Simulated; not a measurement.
# O2SCr2, PBE0: a self-consistent calculation at fixed positions

Program: an electronic-structure code (development build), plane waves with its own PAW datasets. The cell is a known structure type with other elements put in, then strained and with its atoms displaced. It was generated, and needn't be a real material.

## Input

Lengths are in Å, energies in eV and positions fractional. Keys for the starting density, mixing and convergence are left out.

```yaml
crystal:
  lattice:
    - [3.458689, -0.020024, -0.065929]
    - [-1.746685, 2.842898, -0.002999]
    - [-0.115627, -0.07283, 6.1357]
  atoms:
    - { symbol: O, position: [0.338501, 0.669845, 0.617905] }
    - { symbol: O, position: [0.659992, 0.353802, 0.388661] }
    - { symbol: S, position: [0.990046, 0.968558, 0.994896] }
    - { symbol: Cr, position: [0.35662, 0.684798, 0.288561], spin: 3.0 }
    - { symbol: Cr, position: [0.675971, 0.332988, 0.707079], spin: 3.0 }
kpoints:
  mp_grid: { grid: [6, 6, 3], shift: [0, 0, 0] }
magnetization:
  spin_polarized: true
scf:
  occupations: { method: fermi_dirac }
hamiltonian:
  pseudopotentials: { kind: paw }
  xc: pbe0
basis:
  ecutwfc: 420
```

## Result

- Free energy: -8792.6727 eV per cell, -1758.5345 eV per atom (its zero depends on the PAW datasets)
- Energy extrapolated to zero smearing: -8792.6726 eV per cell
- Valence electrons: 46
- k-points at the start of the run: 56
- Spin: collinear
- Total spin moment of the cell: about 6.0 μB

Electrons near each atom are the smooth valence density's integral over a sphere (radii in Å: O 0.95, S 1.32, Cr 1.40). The spheres may overlap, only waves up to 11 Å⁻¹ are summed, and the values aren't ionic charges. The spin moments are the program's own, from other spheres that don't overlap.

| Atom | Electrons | Spin moment, μB |
|---|---|---|
| O 1 | 5.80 | -0.01 |
| O 2 | 5.79 | -0.05 |
| S 3 | 5.44 | -0.09 |
| Cr 4 | 13.45 | 2.55 |
| Cr 5 | 13.61 | 2.49 |

Long-wave Fourier components of the smooth valence density, as its integral over the cell times exp(-iG·r), in electrons:

| h k l | d, Å | Re | Im |
|---|---|---|---|
| 0 0 1 | 6.131 | -9.72 | 0.26 |
| 0 0 2 | 3.066 | -12.4 | -0.35 |
| 1 -1 0 | 2.967 | -10.6 | -0.18 |
| 1 0 0 | 2.934 | -12.0 | 1.17 |
| 0 1 0 | 2.832 | -10.4 | 1.33 |
| 1 0 -1 | 2.695 | 17.1 | -1.86 |
| 1 -1 -1 | 2.692 | -2.25 | 1.13 |
| 1 -1 1 | 2.651 | 16.0 | -0.88 |
| 1 0 1 | 2.601 | -1.53 | 1.06 |
| 0 1 -1 | 2.596 | -2.78 | 0.78 |
| 0 1 1 | 2.547 | 16.9 | -0.17 |
| 1 0 -2 | 2.169 | 7.08 | 0.06 |
| 1 -1 -2 | 2.153 | 7.13 | -1.94 |
| 1 -1 2 | 2.111 | 6.86 | 0.12 |

This state isn't known to be the ground state. A hybrid can settle in a wrong state on a partly filled d or f shell, so these values are doubtful.
